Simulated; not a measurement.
# Te2Au2NaY, r2SCAN: a self-consistent calculation at fixed positions

Program: an electronic-structure code (development build), plane waves with its own PAW datasets. The cell is a crystal's, with a point defect. It was generated, and needn't be a real material.

## Input

Lengths are in Å, energies in eV and positions fractional. Keys for the starting density, mixing and convergence are left out.

```yaml
crystal:
  lattice:
    - [4.746, 0.067025, 0.001739]
    - [-2.314954, 4.040704, 0.039282]
    - [0.00323, 0.086117, 8.851302]
  atoms:
    - { symbol: Te, position: [0.353075, 0.643175, 0.757885] }
    - { symbol: Te, position: [0.779088, 0.43832, 0.264263] }
    - { symbol: Au, position: [0.292371, 0.667145, 0.247709] }
    - { symbol: Au, position: [0.606345, 0.241439, 0.746427] }
    - { symbol: Na, position: [0.986073, 0.980164, 0.023789] }
    - { symbol: "Y", position: [0.029481, 0.962202, 0.505921] }
kpoints:
  mp_grid: { grid: [4, 5, 2], shift: [0.0, 0.0, 0.5] }
magnetization:
  spin_polarized: false
scf:
  occupations: { method: methfessel_paxton, width: 0.0927 }
  lower_state_search: "off"
hamiltonian:
  pseudopotentials: { kind: paw }
  xc: r2scan
basis:
  ecutwfc: 500
```

## Result

- Free energy: -45665.5474 eV per cell, -7610.9246 eV per atom (its zero depends on the PAW datasets)
- Energy extrapolated to zero smearing: -45665.5473 eV per cell
- Valence electrons: 90
- k-points at the start of the run: 20
- Spin: not polarised

Electrons near each atom are the smooth valence density's integral over a sphere (radii in Å: Te 1.40, Au 1.40, Na 1.40, Y 1.40). The spheres may overlap, only waves up to 11 Å⁻¹ are summed, and the values aren't ionic charges.

| Atom | Electrons |
|---|---|
| Te 1 | 14.24 |
| Te 2 | 14.63 |
| Au 3 | 18.24 |
| Au 4 | 17.98 |
| Na 5 | 8.18 |
| Y 6 | 8.68 |

Long-wave Fourier components of the smooth valence density, as its integral over the cell times exp(-iG·r), in electrons:

| h k l | d, Å | Re | Im |
|---|---|---|---|
| 0 0 1 | 8.850 | -2.11 | -0.86 |
| 0 0 2 | 4.425 | -39.7 | -0.52 |
| 1 0 0 | 4.151 | -6.11 | -3.49 |
| 0 1 0 | 4.072 | -10.6 | 5.39 |
| 1 -1 0 | 4.050 | -15.4 | -2.29 |
| 1 0 1 | 3.773 | -1.59 | -16.9 |
| 1 0 -1 | 3.744 | 2.46 | 16.7 |
| 0 1 1 | 3.727 | 14.3 | 10.8 |
| 1 -1 -1 | 3.696 | 1.65 | 1.17 |
| 0 1 -1 | 3.672 | -11.5 | -9.40 |
| 1 -1 1 | 3.670 | 1.93 | 7.01 |
| 1 0 2 | 3.043 | 27.0 | 0.01 |
| 0 1 2 | 3.026 | 30.8 | -4.56 |
| 1 0 -2 | 3.012 | 28.4 | 4.14 |

This state isn't known to be the ground state.
